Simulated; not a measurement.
# Te6K2Ir, PBE: a self-consistent calculation at fixed positions

Program: an electronic-structure code (development build), plane waves with its own PAW datasets. The cell is a known structure type with other elements put in, at an estimated volume. It was generated, and needn't be a real material.

## Input

Lengths are in Å, energies in eV and positions fractional. Keys for the starting density, mixing and convergence are left out.

```yaml
crystal:
  lattice:
    - [7.206435, 0.0, 0.0]
    - [-3.603217, 6.240958, 0.0]
    - [0.0, 0.0, 5.789498]
  atoms:
    - { symbol: Te, position: [0.1626, 0.8374, 0.226] }
    - { symbol: Te, position: [0.1626, 0.3252, 0.226] }
    - { symbol: Te, position: [0.6748, 0.8374, 0.226] }
    - { symbol: Te, position: [0.8374, 0.1626, 0.774] }
    - { symbol: Te, position: [0.3252, 0.1626, 0.774] }
    - { symbol: Te, position: [0.8374, 0.6748, 0.774] }
    - { symbol: K, position: [0.3333, 0.6667, 0.7088] }
    - { symbol: K, position: [0.6667, 0.3333, 0.2912] }
    - { symbol: Ir, position: [0.0, 0.0, 0.0] }
kpoints:
  mp_grid: { grid: [3, 3, 3], shift: [0.0, 0.0, 0.5] }
magnetization:
  spin_polarized: false
scf:
  occupations: { method: fermi_dirac }
  lower_state_search: "off"
hamiltonian:
  pseudopotentials: { kind: paw }
  xc: pbe
basis:
  ecutwfc: 420
```

## Result

- Free energy: -56889.5933 eV per cell, -6321.0659 eV per atom (its zero depends on the PAW datasets)
- Energy extrapolated to zero smearing: -56889.4478 eV per cell
- Valence electrons: 131
- k-points at the start of the run: 10
- Spin: not polarised

Electrons near each atom are the smooth valence density's integral over a sphere (radii in Å: Te 1.40, K 1.40, Ir 1.40). The spheres may overlap, only waves up to 11 Å⁻¹ are summed, and the values aren't ionic charges.

| Atom | Electrons |
|---|---|
| Te 1 | 14.19 |
| Te 2 | 14.19 |
| Te 3 | 14.19 |
| Te 4 | 14.19 |
| Te 5 | 14.19 |
| Te 6 | 14.19 |
| K 7 | 7.86 |
| K 8 | 7.86 |
| Ir 9 | 17.01 |

Long-wave Fourier components of the smooth valence density, as its integral over the cell times exp(-iG·r), in electrons:

| h k l | d, Å | Re | Im |
|---|---|---|---|
| 0 1 0 | 6.241 | 23.6 | 0.00 |
| 1 0 0 | 6.241 | 23.6 | 0.00 |
| 1 -1 0 | 6.241 | 23.6 | 0.00 |
| 0 0 1 | 5.790 | 23.0 | 0.00 |
| 0 1 1 | 4.244 | 25.0 | 0.00 |
| 0 1 -1 | 4.244 | 8.04 | 0.00 |
| 1 0 1 | 4.244 | 8.04 | 0.00 |
| 1 0 -1 | 4.244 | 25.0 | 0.00 |
| 1 -1 1 | 4.244 | 25.0 | 0.00 |
| 1 -1 -1 | 4.244 | 8.04 | 0.00 |
| 1 1 0 | 3.603 | 1.64 | 0.00 |
| 2 -1 0 | 3.603 | 1.64 | 0.00 |
| 1 -2 0 | 3.603 | 1.64 | 0.00 |
| 0 2 0 | 3.120 | -23.6 | 0.00 |

This state isn't known to be the ground state.
